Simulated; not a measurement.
# Sm6Y2O6, a composed functional: a self-consistent calculation at fixed positions

Program: an electronic-structure code (development build), plane waves with its own PAW datasets. The cell is a slab in vacuum. It was generated, and needn't be a real material.

## Input

Lengths are in Å, energies in eV and positions fractional. Keys for the starting density, mixing and convergence are left out.

```yaml
crystal:
  lattice:
    - [10.922925, 0.0, 0.0]
    - [-0.97643, -7.020321, 0.0]
    - [0.0, 0.0, 20.19179341]
  atoms:
    - { symbol: Sm, position: [0.572516, 0.681304, 0.51935835] }
    - { symbol: Sm, position: [0.46964, 0.16517, 0.47576986] }
    - { symbol: Sm, position: [0.237978, 0.765845, 0.57202804] }
    - { symbol: Sm, position: [0.804205, 0.098212, 0.4209631] }
    - { symbol: Sm, position: [0.895044, 0.606414, 0.47396602] }
    - { symbol: Sm, position: [0.127662, 0.26894, 0.52384716] }
    - { symbol: "Y", position: [0.733231, 0.353861, 0.5790369] }
    - { symbol: "Y", position: [0.299241, 0.505635, 0.43618088] }
    - { symbol: O, position: [0.450452, 0.89481, 0.55810504] }
    - { symbol: O, position: [0.605493, 0.920689, 0.44698958] }
    - { symbol: O, position: [0.056324, 0.541774, 0.56426344] }
    - { symbol: O, position: [0.990096, 0.273299, 0.44186565] }
    - { symbol: O, position: [0.208226, 0.05151, 0.49218088] }
    - { symbol: O, position: [0.830081, 0.843955, 0.50767533] }
kpoints:
  mp_grid: { grid: [2, 3, 1], shift: [0.5, 0.0, 0.0] }
magnetization:
  spin_polarized: false
scf:
  occupations: { method: fermi_dirac, width: 0.0191 }
  lower_state_search: "off"
hamiltonian:
  pseudopotentials: { kind: paw }
  xc: { exchange: { rpbe: 0.86, pbe: 0.14 }, correlation: pbesol }
efield:
  axis: 3
  dipole_correction: true
basis:
  ecutwfc: 420
```

## Result

- Free energy: -60714.2434 eV per cell, -4336.7317 eV per atom (its zero depends on the PAW datasets)
- Energy extrapolated to zero smearing: -60714.1834 eV per cell
- Valence electrons: 154
- k-points at the start of the run: 3
- Spin: not polarised

Electrons near each atom are the smooth valence density's integral over a sphere (radii in Å: Sm 1.40, Y 1.40, O 0.95). The spheres may overlap, only waves up to 11 Å⁻¹ are summed, and the values aren't ionic charges.

| Atom | Electrons |
|---|---|
| Sm 1 | 13.75 |
| Sm 2 | 13.62 |
| Sm 3 | 13.68 |
| Sm 4 | 13.69 |
| Sm 5 | 13.88 |
| Sm 6 | 14.08 |
| Y 7 | 8.81 |
| Y 8 | 8.91 |
| O 9 | 5.57 |
| O 10 | 5.58 |
| O 11 | 5.55 |
| O 12 | 5.58 |
| O 13 | 5.61 |
| O 14 | 5.60 |

Long-wave Fourier components of the smooth valence density, as its integral over the cell times exp(-iG·r), in electrons:

| h k l | d, Å | Re | Im |
|---|---|---|---|
| 0 0 1 | 20.192 | -144 | 0.02 |
| 1 0 0 | 10.819 | 1.44 | 1.40 |
| 0 0 2 | 10.096 | 117 | 0.20 |
| 1 0 1 | 9.536 | 7.64 | -2.08 |
| 1 0 -1 | 9.536 | -9.64 | 0.54 |
| 1 0 2 | 7.381 | -15.6 | 1.45 |
| 1 0 -2 | 7.381 | 15.2 | -2.87 |
| 0 1 0 | 7.020 | -1.80 | -0.73 |
| 0 0 3 | 6.731 | -80.3 | -0.80 |
| 0 1 1 | 6.631 | -7.74 | -5.80 |
| 0 1 -1 | 6.631 | 11.0 | 6.37 |
| 1 -1 0 | 6.299 | -15.2 | 15.4 |
| 1 -1 1 | 6.013 | 21.0 | -20.4 |
| 1 -1 -1 | 6.013 | 2.63 | -6.18 |

This state isn't known to be the ground state.
